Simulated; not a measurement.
# In3Ho, r2SCAN: a self-consistent calculation at fixed positions

Program: an electronic-structure code (development build), plane waves with its own PAW datasets. The cell is a known structure type with other elements put in, then strained and with its atoms displaced. It was generated, and needn't be a real material.

## Input

Lengths are in Å, energies in eV and positions fractional. Keys for the starting density, mixing and convergence are left out.

```yaml
crystal:
  lattice:
    - [4.640786, -0.00126, -0.027339]
    - [-0.00126, 4.657782, 0.052256]
    - [-0.027339, 0.052256, 4.67129]
  atoms:
    - { symbol: In, position: [0.985836, 0.537348, 0.527937] }
    - { symbol: In, position: [0.53854, 0.029279, 0.499929] }
    - { symbol: In, position: [0.447687, 0.47979, 0.97728] }
    - { symbol: Ho, position: [0.986747, 0.953595, 0.987678] }
kpoints:
  mp_grid: { grid: [4, 4, 4], shift: [0.0, 0.0, 0.5] }
magnetization:
  spin_polarized: false
scf:
  occupations: { method: fermi_dirac }
  lower_state_search: standard
hamiltonian:
  pseudopotentials: { kind: paw }
  xc: r2scan
basis:
  ecutwfc: 500
```

## Result

- Free energy: -28165.0587 eV per cell, -7041.2647 eV per atom (its zero depends on the PAW datasets)
- Energy extrapolated to zero smearing: -28164.8574 eV per cell
- Valence electrons: 60
- k-points at the start of the run: 32
- Spin: not polarised

Electrons near each atom are the smooth valence density's integral over a sphere (radii in Å: In 1.40, Ho 1.40). The spheres may overlap, only waves up to 11 Å⁻¹ are summed, and the values aren't ionic charges.

| Atom | Electrons |
|---|---|
| In 1 | 11.51 |
| In 2 | 11.47 |
| In 3 | 11.48 |
| Ho 4 | 18.95 |

Long-wave Fourier components of the smooth valence density, as its integral over the cell times exp(-iG·r), in electrons:

| h k l | d, Å | Re | Im |
|---|---|---|---|
| 0 0 1 | 4.670 | 6.92 | 4.52 |
| 0 1 0 | 4.657 | 6.36 | 4.15 |
| 1 0 0 | 4.641 | 7.62 | 1.47 |
| 0 1 1 | 3.335 | 4.93 | 1.26 |
| 1 0 -1 | 3.311 | 6.34 | -5.58 |
| 1 -1 0 | 3.288 | 6.09 | -3.46 |
| 1 1 0 | 3.287 | 5.12 | 13.4 |
| 1 0 1 | 3.273 | 6.61 | -2.64 |
| 0 1 -1 | 3.261 | 5.91 | 4.17 |
| 1 -1 -1 | 2.719 | 31.8 | -0.24 |
| 1 1 1 | 2.697 | 29.5 | 4.33 |
| 1 1 -1 | 2.678 | 31.3 | 3.12 |
| 1 -1 1 | 2.658 | 31.9 | 1.26 |
| 0 0 2 | 2.335 | 27.8 | 1.38 |

This state isn't known to be the ground state.
